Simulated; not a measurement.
# Nd4InGe4Ni2, PBE: a self-consistent calculation at fixed positions

Program: an electronic-structure code (development build), plane waves with its own PAW datasets. The cell is a known structure type with other elements put in, then strained and with its atoms displaced. It was generated, and needn't be a real material.

## Input

Lengths are in Å, energies in eV and positions fractional. Keys for the starting density, mixing and convergence are left out.

```yaml
crystal:
  lattice:
    - [-0.014729, 4.397298, -0.013139]
    - [7.970102, -2.225545, 0.07393]
    - [2.252752, 0.012897, -7.008682]
  atoms:
    - { symbol: Nd, position: [0.40385, 0.81183, 0.400938] }
    - { symbol: Nd, position: [0.597198, 0.18606, 0.600029] }
    - { symbol: Nd, position: [0.324527, 0.67784, 0.947998] }
    - { symbol: Nd, position: [0.623057, 0.30221, 0.071] }
    - { symbol: In, position: [0.994387, 0.994171, 0.001841] }
    - { symbol: Ge, position: [0.211292, 0.40649, 0.72298] }
    - { symbol: Ge, position: [0.790938, 0.586218, 0.269508] }
    - { symbol: Ge, position: [0.078054, 0.128319, 0.338134] }
    - { symbol: Ge, position: [0.920333, 0.877269, 0.662239] }
    - { symbol: Ni, position: [0.190651, 0.442502, 0.356421] }
    - { symbol: Ni, position: [0.788191, 0.558045, 0.638044] }
kpoints:
  mp_grid: { grid: [4, 3, 3], shift: [0.5, 0.5, 0.0] }
magnetization:
  spin_polarized: false
scf:
  occupations: { method: fermi_dirac }
  lower_state_search: "off"
hamiltonian:
  pseudopotentials: { kind: paw }
  xc: pbe
basis:
  ecutwfc: 420
```

## Result

- Free energy: -63782.5453 eV per cell, -5798.4132 eV per atom (its zero depends on the PAW datasets)
- Energy extrapolated to zero smearing: -63781.3483 eV per cell
- Valence electrons: 161
- k-points at the start of the run: 18
- Spin: not polarised

Electrons near each atom are the smooth valence density's integral over a sphere (radii in Å: Nd 1.40, In 1.40, Ge 1.40, Ni 1.38). The spheres may overlap, only waves up to 11 Å⁻¹ are summed, and the values aren't ionic charges.

| Atom | Electrons |
|---|---|
| Nd 1 | 11.54 |
| Nd 2 | 11.55 |
| Nd 3 | 11.54 |
| Nd 4 | 11.55 |
| In 5 | 11.44 |
| Ge 6 | 13.00 |
| Ge 7 | 13.03 |
| Ge 8 | 13.05 |
| Ge 9 | 13.01 |
| Ni 10 | 17.64 |
| Ni 11 | 17.55 |

Long-wave Fourier components of the smooth valence density, as its integral over the cell times exp(-iG·r), in electrons:

| h k l | d, Å | Re | Im |
|---|---|---|---|
| 0 1 0 | 7.601 | -23.9 | -0.87 |
| 0 0 1 | 7.027 | -24.7 | -1.84 |
| 0 1 1 | 6.154 | 2.91 | 1.65 |
| 0 1 -1 | 4.531 | 16.8 | -0.29 |
| 1 -1 0 | 4.233 | 15.2 | -0.45 |
| 1 0 0 | 4.215 | 18.8 | -0.72 |
| 0 2 1 | 3.858 | -19.2 | -0.47 |
| 0 2 0 | 3.801 | 17.0 | -0.66 |
| 1 0 1 | 3.764 | -16.0 | -2.33 |
| 1 -1 -1 | 3.757 | -8.42 | -3.06 |
| 0 1 2 | 3.628 | 18.4 | 2.34 |
| 0 0 2 | 3.514 | -10.9 | -2.73 |
| 1 -1 1 | 3.508 | 6.88 | 1.01 |
| 1 0 -1 | 3.482 | 4.97 | -1.15 |

This state isn't known to be the ground state.
